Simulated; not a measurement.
# As4Mn4, r2SCAN +U: a self-consistent calculation at fixed positions

Program: an electronic-structure code (development build), plane waves with its own PAW datasets. The cell is a slab in vacuum. It was generated, and needn't be a real material.

## Input

Lengths are in Å, energies in eV and positions fractional. Keys for the starting density, mixing and convergence are left out.

```yaml
crystal:
  lattice:
    - [6.486339, 0.0, 0.0]
    - [-0.24842, -3.735832, 0.0]
    - [0.0, 0.0, 15.348974]
  atoms:
    - { symbol: As, position: [0.888857, 0.2408, 0.25888] }
    - { symbol: As, position: [0.390178, 0.737451, 0.238118] }
    - { symbol: As, position: [0.569905, 0.229147, 0.064178] }
    - { symbol: As, position: [0.070279, 0.74993, 0.042761] }
    - { symbol: Mn, position: [0.207224, 0.263874, 0.15023] }
    - { symbol: Mn, position: [0.686962, 0.744357, 0.344118] }
    - { symbol: Mn, position: [0.240281, 0.237999, 0.350858] }
    - { symbol: Mn, position: [0.758481, 0.743048, 0.153476] }
kpoints:
  mp_grid: { grid: [3, 5, 1], shift: [0.0, 0.0, 0.0] }
magnetization:
  spin_polarized: false
scf:
  occupations: { method: fermi_dirac }
  lower_state_search: "off"
hamiltonian:
  pseudopotentials: { kind: paw }
  xc: r2scan
  hubbard:
    projectors: all-electron-ortho-atomic
    sites: [{ species: Mn, l: d, u_eff: 1.36 }]
basis:
  ecutwfc: 500
```

## Result

- Free energy: -35057.1463 eV per cell, -4382.1433 eV per atom (its zero depends on the PAW datasets)
- Energy extrapolated to zero smearing: -35057.0029 eV per cell
- Valence electrons: 120
- k-points at the start of the run: 8
- Spin: not polarised

Electrons near each atom are the smooth valence density's integral over a sphere (radii in Å: As 1.40, Mn 1.40). The spheres may overlap, only waves up to 11 Å⁻¹ are summed, and the values aren't ionic charges.

| Atom | Electrons |
|---|---|
| As 1 | 14.07 |
| As 2 | 14.03 |
| As 3 | 13.76 |
| As 4 | 13.76 |
| Mn 5 | 14.26 |
| Mn 6 | 14.02 |
| Mn 7 | 13.88 |
| Mn 8 | 14.27 |

Eigenvalues of the Hubbard occupation matrices (for one spin):

- Mn 5 3d: 0.28 0.40 0.59 0.77 0.87
- Mn 6 3d: 0.17 0.20 0.76 0.88 0.93
- Mn 7 3d: 0.08 0.11 0.83 0.91 0.96
- Mn 8 3d: 0.27 0.36 0.62 0.78 0.87

Long-wave Fourier components of the smooth valence density, as its integral over the cell times exp(-iG·r), in electrons:

| h k l | d, Å | Re | Im |
|---|---|---|---|
| 0 0 1 | 15.349 | 28.2 | -87.2 |
| 0 0 2 | 7.675 | -24.9 | -17.9 |
| 1 0 0 | 6.472 | -0.18 | -0.47 |
| 1 0 1 | 5.964 | 4.96 | 1.46 |
| 1 0 -1 | 5.964 | 3.25 | -2.13 |
| 0 0 3 | 5.116 | 12.8 | -9.87 |
| 1 0 2 | 4.948 | 2.83 | -5.16 |
| 1 0 -2 | 4.948 | 1.80 | 0.47 |
| 1 0 3 | 4.014 | -1.81 | 2.00 |
| 1 0 -3 | 4.014 | 0.85 | -1.74 |
| 0 0 4 | 3.837 | -9.21 | -21.3 |
| 0 1 0 | 3.736 | 0.16 | 0.07 |
| 0 1 1 | 3.630 | -0.93 | 2.84 |
| 0 1 -1 | 3.630 | 1.08 | 1.76 |

This state isn't known to be the ground state.
